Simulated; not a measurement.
# NdNi2Cr2, r2SCAN: a self-consistent calculation at fixed positions

Program: an electronic-structure code (development build), plane waves with its own PAW datasets. The cell is a known structure type with other elements put in, at an estimated volume. It was generated, and needn't be a real material.

## Input

Lengths are in Å, energies in eV and positions fractional. Keys for the starting density, mixing and convergence are left out.

```yaml
crystal:
  lattice:
    - [0.0, 3.9239616, 0.0]
    - [3.9239616, 0.0, 0.0]
    - [1.96198129, 1.96198129, -4.508401]
  atoms:
    - { symbol: Nd, position: [0.0, 0.0, 0.0], spin: -3.0 }
    - { symbol: Ni, position: [0.75, 0.25, 0.5], spin: 2.0 }
    - { symbol: Ni, position: [0.25, 0.75, 0.5], spin: 2.0 }
    - { symbol: Cr, position: [0.375, 0.375, 0.25], spin: 3.0 }
    - { symbol: Cr, position: [0.625, 0.625, 0.75], spin: 3.0 }
kpoints:
  mp_grid: { grid: [5, 5, 4], shift: [0.0, 0.0, 0.0] }
magnetization:
  spin_polarized: true
scf:
  occupations: { method: fermi_dirac }
hamiltonian:
  pseudopotentials: { kind: paw }
  xc: r2scan
basis:
  ecutwfc: 500
```

## Result

- Free energy: -25799.0514 eV per cell, -5159.8103 eV per atom (its zero depends on the PAW datasets)
- Energy extrapolated to zero smearing: -25798.9608 eV per cell
- Valence electrons: 78
- k-points at the start of the run: 51 (the crystal's symmetry wasn't imposed)
- Spin: collinear
- Total spin moment of the cell: about -3.3 μB

Electrons near each atom are the smooth valence density's integral over a sphere (radii in Å: Nd 1.40, Ni 1.38, Cr 1.40). The spheres may overlap, only waves up to 11 Å⁻¹ are summed, and the values aren't ionic charges. The spin moments are the program's own, from other spheres that don't overlap.

| Atom | Electrons | Spin moment, μB |
|---|---|---|
| Nd 1 | 11.72 | -3.06 |
| Ni 2 | 18.26 | -0.04 |
| Ni 3 | 18.26 | -0.04 |
| Cr 4 | 14.01 | -2.26 |
| Cr 5 | 14.01 | 2.28 |

Long-wave Fourier components of the smooth valence density, as its integral over the cell times exp(-iG·r), in electrons:

| h k l | d, Å | Re | Im |
|---|---|---|---|
| 0 0 1 | 4.508 | -21.8 | 0.01 |
| 0 1 1 | 3.598 | -6.82 | 0.00 |
| 1 0 1 | 3.598 | -6.82 | 0.00 |
| 0 1 0 | 3.598 | -6.82 | 0.00 |
| 1 0 0 | 3.598 | -6.82 | 0.00 |
| 1 -1 0 | 2.775 | -2.53 | 0.00 |
| 1 1 1 | 2.775 | -2.53 | 0.00 |
| 0 1 2 | 2.386 | 15.7 | 0.00 |
| 1 0 2 | 2.386 | 15.7 | 0.00 |
| 0 1 -1 | 2.386 | 15.7 | 0.00 |
| 1 0 -1 | 2.386 | 15.7 | 0.00 |
| 1 1 2 | 2.363 | 28.3 | 0.01 |
| 1 -1 1 | 2.363 | 28.3 | 0.01 |
| 1 -1 -1 | 2.363 | 28.3 | -0.01 |

This state isn't known to be the ground state. An open f shell has many self-consistent states, and a run often ends in a higher one.
